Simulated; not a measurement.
# ErS, PBE: a self-consistent calculation at fixed positions

Program: an electronic-structure code (development build), plane waves with its own PAW datasets. The cell matches entry 1527342 of the Crystallography Open Database, at 1.028 times its volume per atom.

## Input

Lengths are in Å, energies in eV and positions fractional. Keys for the starting density, mixing and convergence are left out.

```yaml
crystal:
  lattice:
    - [0.0, 2.746239, 2.746239]
    - [2.746239, 0.0, 2.746239]
    - [2.746239, 2.746239, 0.0]
  atoms:
    - { symbol: Er, position: [0.0, 0.0, 0.0] }
    - { symbol: S, position: [0.5, 0.5, 0.5] }
kpoints:
  mp_grid: { grid: [6, 6, 6], shift: [0.0, 0.0, 0.0] }
magnetization:
  spin_polarized: false
scf:
  occupations: { method: gaussian, width: 0.0334 }
  lower_state_search: "off"
hamiltonian:
  pseudopotentials: { kind: paw }
  xc: pbe
basis:
  ecutwfc: 420
```

## Result

- Free energy: -12992.1801 eV per cell, -6496.0900 eV per atom (its zero depends on the PAW datasets)
- Energy extrapolated to zero smearing: -12992.1681 eV per cell
- Valence electrons: 28
- k-points at the start of the run: 16
- Spin: not polarised

Electrons near each atom are the smooth valence density's integral over a sphere (radii in Å: Er 1.40, S 1.32). The spheres may overlap, only waves up to 11 Å⁻¹ are summed, and the values aren't ionic charges.

| Atom | Electrons |
|---|---|
| Er 1 | 20.12 |
| S 2 | 5.51 |

Long-wave Fourier components of the smooth valence density, as its integral over the cell times exp(-iG·r), in electrons:

| h k l | d, Å | Re | Im |
|---|---|---|---|
| 0 0 1 | 3.171 | 12.2 | 0.00 |
| 0 1 0 | 3.171 | 12.2 | 0.00 |
| 1 0 0 | 3.171 | 12.2 | 0.00 |
| 1 1 1 | 3.171 | 12.2 | 0.00 |
| 0 1 1 | 2.746 | 16.0 | 0.00 |
| 1 0 1 | 2.746 | 16.0 | 0.00 |
| 1 1 0 | 2.746 | 16.0 | 0.00 |
| 1 2 1 | 1.942 | 10.6 | 0.00 |
| 2 1 1 | 1.942 | 10.6 | 0.00 |
| 0 1 -1 | 1.942 | 10.6 | 0.00 |
| 1 0 -1 | 1.942 | 10.6 | 0.00 |
| 1 1 2 | 1.942 | 10.6 | 0.00 |
| 1 -1 0 | 1.942 | 10.6 | 0.00 |
| 0 1 2 | 1.656 | 7.82 | 0.00 |

This state isn't known to be the ground state.
